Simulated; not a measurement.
# YbGe2Al2, r2SCAN: a self-consistent calculation at fixed positions

Program: an electronic-structure code (development build), plane waves with its own PAW datasets. The cell matches entry 8101261 of the Crystallography Open Database, at 1.026 times its volume per atom.

## Input

Lengths are in Å, energies in eV and positions fractional. Keys for the starting density, mixing and convergence are left out.

```yaml
crystal:
  lattice:
    - [2.107422, 3.650158, 0.0]
    - [-2.107422, 3.650158, 0.0]
    - [0.0, 0.0, 7.115681]
  atoms:
    - { symbol: Yb, position: [0.0, 0.0, 0.0] }
    - { symbol: Ge, position: [0.3333, 0.3334, 0.74154] }
    - { symbol: Ge, position: [0.6667, 0.6666, 0.25846] }
    - { symbol: Al, position: [0.3333, 0.3334, 0.368] }
    - { symbol: Al, position: [0.6667, 0.6666, 0.632] }
kpoints:
  mp_grid: { grid: [5, 5, 3], shift: [0.0, 0.0, 0.0] }
magnetization:
  spin_polarized: false
scf:
  occupations: { method: fermi_dirac }
  lower_state_search: standard
hamiltonian:
  pseudopotentials: { kind: paw }
  xc: r2scan
basis:
  ecutwfc: 500
```

## Result

- Free energy: -23494.9188 eV per cell, -4698.9838 eV per atom (its zero depends on the PAW datasets)
- Energy extrapolated to zero smearing: -23494.8648 eV per cell
- Valence electrons: 58
- k-points at the start of the run: 24
- Spin: not polarised

Electrons near each atom are the smooth valence density's integral over a sphere (radii in Å: Yb 1.40, Ge 1.40, Al 1.40). The spheres may overlap, only waves up to 11 Å⁻¹ are summed, and the values aren't ionic charges.

| Atom | Electrons |
|---|---|
| Yb 1 | 22.01 |
| Ge 2 | 13.23 |
| Ge 3 | 13.23 |
| Al 4 | 2.08 |
| Al 5 | 2.08 |

Long-wave Fourier components of the smooth valence density, as its integral over the cell times exp(-iG·r), in electrons:

| h k l | d, Å | Re | Im |
|---|---|---|---|
| 0 0 1 | 7.116 | 17.6 | 0.00 |
| 0 1 0 | 3.650 | 6.44 | 0.00 |
| 1 0 0 | 3.650 | 6.45 | 0.00 |
| 1 1 0 | 3.650 | 6.45 | 0.00 |
| 0 0 2 | 3.558 | -3.45 | 0.00 |
| 0 1 1 | 3.248 | 35.0 | 0.00 |
| 0 1 -1 | 3.248 | 1.34 | 0.00 |
| 1 0 1 | 3.248 | 35.0 | 0.00 |
| 1 0 -1 | 3.248 | 1.34 | 0.00 |
| 1 1 1 | 3.248 | 1.34 | 0.00 |
| 1 1 -1 | 3.248 | 35.0 | 0.00 |
| 0 1 2 | 2.548 | 22.2 | 0.00 |
| 0 1 -2 | 2.548 | 24.9 | 0.00 |
| 1 0 2 | 2.548 | 22.2 | 0.00 |

This state isn't known to be the ground state.
